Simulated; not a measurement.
# Ir5Th, PBE0: a self-consistent calculation at fixed positions

Program: an electronic-structure code (development build), plane waves with its own PAW datasets. The cell is strained, with displaced atoms. It was generated, and needn't be a real material.

## Input

Lengths are in Å, energies in eV and positions fractional. Keys for the starting density, mixing and convergence are left out.

```yaml
crystal:
  lattice:
    - [5.353043, -0.058749, 0.014884]
    - [-2.7274, 4.781455, 0.124194]
    - [0.011914, 0.121669, 4.326923]
  atoms:
    - { symbol: Ir, position: [0.507192, 0.016266, 0.492584], spin: -1.0 }
    - { symbol: Ir, position: [0.512007, 0.480466, 0.527824], spin: -1.0 }
    - { symbol: Ir, position: [0.998697, 0.491694, 0.48939], spin: -1.0 }
    - { symbol: Ir, position: [0.353139, 0.655588, 0.003755], spin: 1.0 }
    - { symbol: Ir, position: [0.676614, 0.329089, 0.977861], spin: -1.0 }
    - { symbol: Th, position: [0.010755, 0.007128, 0.024119] }
kpoints:
  mp_grid: { grid: [2, 2, 3], shift: [0, 0, 0] }
magnetization:
  spin_polarized: true
scf:
  occupations: { method: fermi_dirac }
hamiltonian:
  pseudopotentials: { kind: paw }
  xc: pbe0
basis:
  ecutwfc: 420
```

## Result

The hybrid ran on the mesh above. Its free energy and density were then corrected to a 4×4×4 mesh, by adding the change that a PBE run showed between the two meshes.

- Free energy: -72905.5535 eV per cell, -12150.9256 eV per atom (its zero depends on the PAW datasets)
- Valence electrons: 97
- k-points at the start of the run: 8
- Spin: collinear
- Total spin moment of the cell: about 0.2 μB

Electrons near each atom are the smooth valence density's integral over a sphere (radii in Å: Ir 1.40, Th 1.40). The spheres may overlap, only waves up to 11 Å⁻¹ are summed, and the values aren't ionic charges. The spin moments are the program's own, from other spheres that don't overlap.

| Atom | Electrons | Spin moment, μB |
|---|---|---|
| Ir 1 | 16.12 | 0.03 |
| Ir 2 | 16.23 | 0.04 |
| Ir 3 | 16.16 | 0.04 |
| Ir 4 | 16.08 | -0.03 |
| Ir 5 | 16.28 | 0.04 |
| Th 6 | 8.41 | 0.01 |

Long-wave Fourier components of the smooth valence density, as its integral over the cell times exp(-iG·r), in electrons:

| h k l | d, Å | Re | Im |
|---|---|---|---|
| 0 1 0 | 4.746 | -20.3 | -4.76 |
| 1 -1 0 | 4.706 | -18.7 | -1.23 |
| 1 0 0 | 4.619 | -20.4 | 2.54 |
| 0 0 1 | 4.322 | -6.19 | 1.27 |
| 0 1 1 | 3.288 | 5.49 | -0.59 |
| 1 -1 -1 | 3.219 | 3.86 | 2.02 |
| 1 0 1 | 3.209 | 1.80 | -3.94 |
| 1 -1 1 | 3.149 | 7.24 | 5.11 |
| 0 1 -1 | 3.110 | 1.83 | 4.99 |
| 1 0 -1 | 3.105 | 4.89 | 2.43 |
| 1 -2 0 | 2.750 | 12.0 | -2.78 |
| 1 1 0 | 2.698 | 11.5 | 0.08 |
| 2 -1 0 | 2.676 | 11.1 | -1.52 |
| 0 2 0 | 2.373 | 17.0 | 0.18 |

This state isn't known to be the ground state.
